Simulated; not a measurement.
# Hg2Si2O4Cl2, a composed functional: a self-consistent calculation at fixed positions

Program: an electronic-structure code (development build), plane waves with its own PAW datasets. The cell is a known structure type with other elements put in, at an estimated volume. It was generated, and needn't be a real material.

## Input

Lengths are in Å, energies in eV and positions fractional. Keys for the starting density, mixing and convergence are left out.

```yaml
crystal:
  lattice:
    - [5.33431, 0.0, 0.0]
    - [2.667155, -5.828897, 0.0]
    - [0.0, 0.0, -5.186743]
  atoms:
    - { symbol: Hg, position: [0.3812, 0.2376, 0.75] }
    - { symbol: Hg, position: [0.6188, 0.7624, 0.25] }
    - { symbol: Si, position: [0.0795, 0.841, 0.75] }
    - { symbol: Si, position: [0.9205, 0.159, 0.25] }
    - { symbol: O, position: [0.2183, 0.0, 0.0] }
    - { symbol: O, position: [0.7817, 0.0, 0.5] }
    - { symbol: O, position: [0.7817, 0.0, 0.0] }
    - { symbol: O, position: [0.2183, 0.0, 0.5] }
    - { symbol: Cl, position: [0.7458, 0.5084, 0.75] }
    - { symbol: Cl, position: [0.2542, 0.4916, 0.25] }
kpoints:
  mp_grid: { grid: [4, 3, 4], shift: [0.0, 0.5, 0.0] }
magnetization:
  spin_polarized: false
scf:
  occupations: { method: fermi_dirac }
  lower_state_search: "off"
hamiltonian:
  pseudopotentials: { kind: paw }
  xc: { exchange: { rpbe: 0.24, pbe: 0.76 }, correlation: lyp }
basis:
  ecutwfc: 420
```

## Result

- Free energy: -33314.3914 eV per cell, -3331.4391 eV per atom (its zero depends on the PAW datasets)
- Energy extrapolated to zero smearing: -33314.3400 eV per cell
- Valence electrons: 86
- k-points at the start of the run: 21
- Spin: not polarised

Electrons near each atom are the smooth valence density's integral over a sphere (radii in Å: Hg 1.40, Si 1.40, O 0.95, Cl 1.28). The spheres may overlap, only waves up to 11 Å⁻¹ are summed, and the values aren't ionic charges.

| Atom | Electrons |
|---|---|
| Hg 1 | 18.33 |
| Hg 2 | 18.33 |
| Si 3 | 3.51 |
| Si 4 | 3.51 |
| O 5 | 5.64 |
| O 6 | 5.64 |
| O 7 | 5.64 |
| O 8 | 5.64 |
| Cl 9 | 6.14 |
| Cl 10 | 6.14 |

Long-wave Fourier components of the smooth valence density, as its integral over the cell times exp(-iG·r), in electrons:

| h k l | d, Å | Re | Im |
|---|---|---|---|
| 0 1 0 | 5.829 | 16.3 | 0.00 |
| 1 0 0 | 4.851 | -16.1 | 0.00 |
| 1 1 0 | 4.851 | -16.1 | 0.00 |
| 0 1 1 | 3.875 | 26.3 | 0.00 |
| 0 1 -1 | 3.875 | -26.3 | 0.00 |
| 1 0 1 | 3.543 | 11.8 | 0.00 |
| 1 0 -1 | 3.543 | -11.8 | 0.00 |
| 1 1 1 | 3.543 | -11.8 | 0.00 |
| 1 1 -1 | 3.543 | 11.8 | 0.00 |
| 1 2 0 | 3.141 | 20.4 | 0.00 |
| 1 -1 0 | 3.141 | 20.4 | 0.00 |
| 0 2 0 | 2.914 | -0.49 | 0.00 |
| 1 2 1 | 2.687 | -24.9 | 0.00 |
| 1 2 -1 | 2.687 | 24.9 | 0.00 |

This state isn't known to be the ground state.
